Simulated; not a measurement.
# Pt2F6Rb2, a composed functional: a self-consistent calculation at fixed positions

Program: an electronic-structure code (development build), plane waves with its own PAW datasets. The cell is a known structure type with other elements put in, at an estimated volume. It was generated, and needn't be a real material.

## Input

Lengths are in Å, energies in eV and positions fractional. Keys for the starting density, mixing and convergence are left out.

```yaml
crystal:
  lattice:
    - [-3.16275, 3.16275, 4.213671]
    - [3.16275, -3.16275, 4.213671]
    - [3.16275, 3.16275, -4.213671]
  atoms:
    - { symbol: Pt, position: [0.5, 0.0, 0.5] }
    - { symbol: Pt, position: [0.0, 0.5, 0.5] }
    - { symbol: F, position: [0.75, 0.25, 0.5] }
    - { symbol: F, position: [0.25, 0.75, 0.5] }
    - { symbol: Rb, position: [0.25, 0.25, 0.0] }
    - { symbol: Rb, position: [0.75, 0.75, 0.0] }
    - { symbol: F, position: [0.73, 0.23, 0.96] }
    - { symbol: F, position: [0.23, 0.27, 0.5] }
    - { symbol: F, position: [0.27, 0.77, 0.04] }
    - { symbol: F, position: [0.77, 0.73, 0.5] }
kpoints:
  mp_grid: { grid: [4, 4, 4], shift: [0.5, 0.5, 0.5] }
magnetization:
  spin_polarized: false
scf:
  occupations: { method: fermi_dirac }
  lower_state_search: "off"
hamiltonian:
  pseudopotentials: { kind: paw }
  xc: { exchange: r2scan, correlation: pbe }
basis:
  ecutwfc: 500
```

## Result

- Free energy: -36484.3078 eV per cell, -3648.4308 eV per atom (its zero depends on the PAW datasets)
- Energy extrapolated to zero smearing: -36484.2762 eV per cell
- Valence electrons: 96
- k-points at the start of the run: 11
- Spin: not polarised

Electrons near each atom are the smooth valence density's integral over a sphere (radii in Å: Pt 1.40, F 0.96, Rb 1.40). The spheres may overlap, only waves up to 11 Å⁻¹ are summed, and the values aren't ionic charges.

| Atom | Electrons |
|---|---|
| Pt 1 | 16.84 |
| Pt 2 | 16.84 |
| F 3 | 6.74 |
| F 4 | 6.74 |
| Rb 5 | 7.46 |
| Rb 6 | 7.46 |
| F 7 | 6.72 |
| F 8 | 6.72 |
| F 9 | 6.72 |
| F 10 | 6.72 |

Long-wave Fourier components of the smooth valence density, as its integral over the cell times exp(-iG·r), in electrons:

| h k l | d, Å | Re | Im |
|---|---|---|---|
| 0 0 1 | 4.473 | -28.9 | 0.00 |
| 1 -1 0 | 4.473 | -28.9 | 0.00 |
| 1 1 -1 | 4.214 | 28.3 | 0.00 |
| 1 -1 1 | 3.163 | 20.8 | 0.00 |
| 1 -1 -1 | 3.163 | 20.8 | 0.00 |
| 1 1 0 | 3.067 | -19.9 | 0.00 |
| 0 2 -1 | 3.067 | -19.9 | 0.00 |
| 1 1 -2 | 3.067 | -19.9 | 0.00 |
| 2 0 -1 | 3.067 | -19.9 | 0.00 |
| 0 1 -2 | 2.682 | -4.87 | 0.00 |
| 1 0 1 | 2.682 | -4.87 | 0.00 |
| 1 -2 1 | 2.682 | 4.87 | 0.00 |
| 0 1 1 | 2.682 | 4.87 | 0.00 |
| 1 0 -2 | 2.682 | 4.87 | 0.00 |

This state isn't known to be the ground state.
